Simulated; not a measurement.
# Os2As4Co3Ti, a composed functional: a self-consistent calculation at fixed positions

Program: an electronic-structure code (development build), plane waves with its own PAW datasets. The cell is a stack of two films. It was generated, and needn't be a real material.

## Input

Lengths are in Å, energies in eV and positions fractional. Keys for the starting density, mixing and convergence are left out.

```yaml
crystal:
  lattice:
    - [3.653336, 0.03664, 0.064725]
    - [-0.937199, 3.692392, -0.063275]
    - [0.187882, -0.143981, 10.935332]
  atoms:
    - { symbol: Os, position: [0.263125, 0.854564, 0.164463], spin: 2.0 }
    - { symbol: Os, position: [0.581592, 0.527999, 0.481899], spin: 2.0 }
    - { symbol: As, position: [0.659243, 0.559546, 0.230929] }
    - { symbol: As, position: [0.989031, 0.204395, 0.549001] }
    - { symbol: As, position: [0.915545, 0.155042, 0.090797] }
    - { symbol: As, position: [0.266814, 0.908743, 0.395692] }
    - { symbol: Co, position: [0.863215, 0.770811, 0.924996], spin: 3.0 }
    - { symbol: Co, position: [0.942257, 0.285942, 0.75398], spin: 3.0 }
    - { symbol: Co, position: [0.35639, 0.256461, 0.909346], spin: 3.0 }
    - { symbol: Ti, position: [0.390832, 0.788389, 0.774713], spin: 1.0 }
kpoints:
  mp_grid: { grid: [5, 5, 2], shift: [0.0, 0.0, 0.5] }
magnetization:
  spin_polarized: true
scf:
  occupations: { method: fermi_dirac, width: 0.1225 }
hamiltonian:
  pseudopotentials: { kind: paw }
  xc: { exchange: r2scan, correlation: pbesol }
basis:
  ecutwfc: 500
```

## Result

- Free energy: -60209.7310 eV per cell, -6020.9731 eV per atom (its zero depends on the PAW datasets)
- Energy extrapolated to zero smearing: -60209.5831 eV per cell
- Valence electrons: 155
- k-points at the start of the run: 25
- Spin: collinear
- Total spin moment of the cell: about 3.0 μB

Electrons near each atom are the smooth valence density's integral over a sphere (radii in Å: Os 1.40, As 1.40, Co 1.39, Ti 1.40). The spheres may overlap, only waves up to 11 Å⁻¹ are summed, and the values aren't ionic charges. The spin moments are the program's own, from other spheres that don't overlap.

| Atom | Electrons | Spin moment, μB |
|---|---|---|
| Os 1 | 15.76 | -0.02 |
| Os 2 | 15.35 | 0.00 |
| As 3 | 14.85 | 0.00 |
| As 4 | 14.86 | 0.00 |
| As 5 | 15.10 | -0.02 |
| As 6 | 14.68 | 0.01 |
| Co 7 | 16.97 | 1.46 |
| Co 8 | 17.08 | 0.95 |
| Co 9 | 16.96 | 1.50 |
| Ti 10 | 11.24 | -0.50 |

Long-wave Fourier components of the smooth valence density, as its integral over the cell times exp(-iG·r), in electrons:

| h k l | d, Å | Re | Im |
|---|---|---|---|
| 0 0 1 | 10.928 | 12.2 | 2.89 |
| 0 0 2 | 5.464 | 3.93 | 11.7 |
| 0 1 0 | 3.701 | 4.55 | -4.83 |
| 0 0 3 | 3.643 | -33.9 | -0.04 |
| 1 0 0 | 3.549 | 10.2 | -1.53 |
| 0 1 -1 | 3.533 | -11.2 | 4.98 |
| 0 1 1 | 3.478 | 28.5 | -0.68 |
| 1 0 1 | 3.403 | 4.67 | 15.2 |
| 1 0 -1 | 3.349 | 8.04 | -9.60 |
| 0 1 -2 | 3.102 | 18.3 | -5.76 |
| 0 1 2 | 3.027 | -5.44 | -10.0 |
| 1 0 2 | 3.014 | 14.5 | -14.2 |
| 1 0 -2 | 2.939 | -5.64 | 18.0 |
| 1 -1 0 | 2.929 | 13.4 | -1.18 |

This state isn't known to be the ground state.
